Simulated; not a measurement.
# Mg2CO6, r2SCAN: a self-consistent calculation at fixed positions

Program: an electronic-structure code (development build), plane waves with its own PAW datasets. The cell is a crystal's, with a point defect. It was generated, and needn't be a real material.

## Input

Lengths are in Å, energies in eV and positions fractional. Keys for the starting density, mixing and convergence are left out.

```yaml
crystal:
  lattice:
    - [4.717572, 0.006074, -0.081518]
    - [-2.353526, 4.111451, 0.125462]
    - [-0.091541, -2.637364, 5.088991]
  atoms:
    - { symbol: Mg, position: [0.988179, 0.011403, 0.005892] }
    - { symbol: Mg, position: [0.504593, 0.006052, 0.474263] }
    - { symbol: C, position: [0.246265, 0.510754, 0.758875] }
    - { symbol: O, position: [0.508589, 0.51564, 0.751622] }
    - { symbol: O, position: [0.249385, 0.74582, 0.748831] }
    - { symbol: O, position: [0.992758, 0.237122, 0.740349] }
    - { symbol: O, position: [0.445103, 0.4802, 0.2474] }
    - { symbol: O, position: [0.735101, 0.207689, 0.238284] }
    - { symbol: O, position: [0.051484, 0.815786, 0.275516] }
kpoints:
  mp_grid: { grid: [5, 5, 4], shift: [0.5, 0.0, 0.5] }
magnetization:
  spin_polarized: false
scf:
  occupations: { method: fermi_dirac, width: 0.0434 }
  lower_state_search: "off"
hamiltonian:
  pseudopotentials: { kind: paw }
  xc: r2scan
basis:
  ecutwfc: 500
```

## Result

- Free energy: -7508.7644 eV per cell, -834.3072 eV per atom (its zero depends on the PAW datasets)
- Energy extrapolated to zero smearing: -7508.7338 eV per cell
- Valence electrons: 60
- k-points at the start of the run: 50
- Spin: not polarised

Electrons near each atom are the smooth valence density's integral over a sphere (radii in Å: Mg 1.40, C 1.06, O 0.95). The spheres may overlap, only waves up to 11 Å⁻¹ are summed, and the values aren't ionic charges.

| Atom | Electrons |
|---|---|
| Mg 1 | 9.23 |
| Mg 2 | 9.34 |
| C 3 | 7.27 |
| O 4 | 6.05 |
| O 5 | 6.23 |
| O 6 | 6.10 |
| O 7 | 5.33 |
| O 8 | 5.38 |
| O 9 | 5.38 |

Long-wave Fourier components of the smooth valence density, as its integral over the cell times exp(-iG·r), in electrons:

| h k l | d, Å | Re | Im |
|---|---|---|---|
| 0 0 1 | 5.140 | -0.43 | 1.50 |
| 1 -1 0 | 3.998 | 0.28 | 5.98 |
| 1 0 0 | 3.950 | -0.33 | -4.60 |
| 0 1 -1 | 3.933 | 1.22 | 6.11 |
| 0 1 0 | 3.692 | 6.59 | -1.03 |
| 1 0 -1 | 3.632 | 5.33 | -0.64 |
| 1 -1 1 | 3.536 | 4.23 | 2.38 |
| 1 -1 -1 | 2.877 | 22.5 | 1.17 |
| 1 0 1 | 2.794 | 19.6 | 2.05 |
| 0 1 -2 | 2.756 | 22.6 | -2.33 |
| 0 0 2 | 2.570 | -12.0 | 1.88 |
| 0 1 1 | 2.517 | -1.57 | -6.39 |
| 1 0 -2 | 2.475 | -0.23 | 6.45 |
| 1 -1 2 | 2.404 | 1.63 | -4.71 |

This state isn't known to be the ground state.
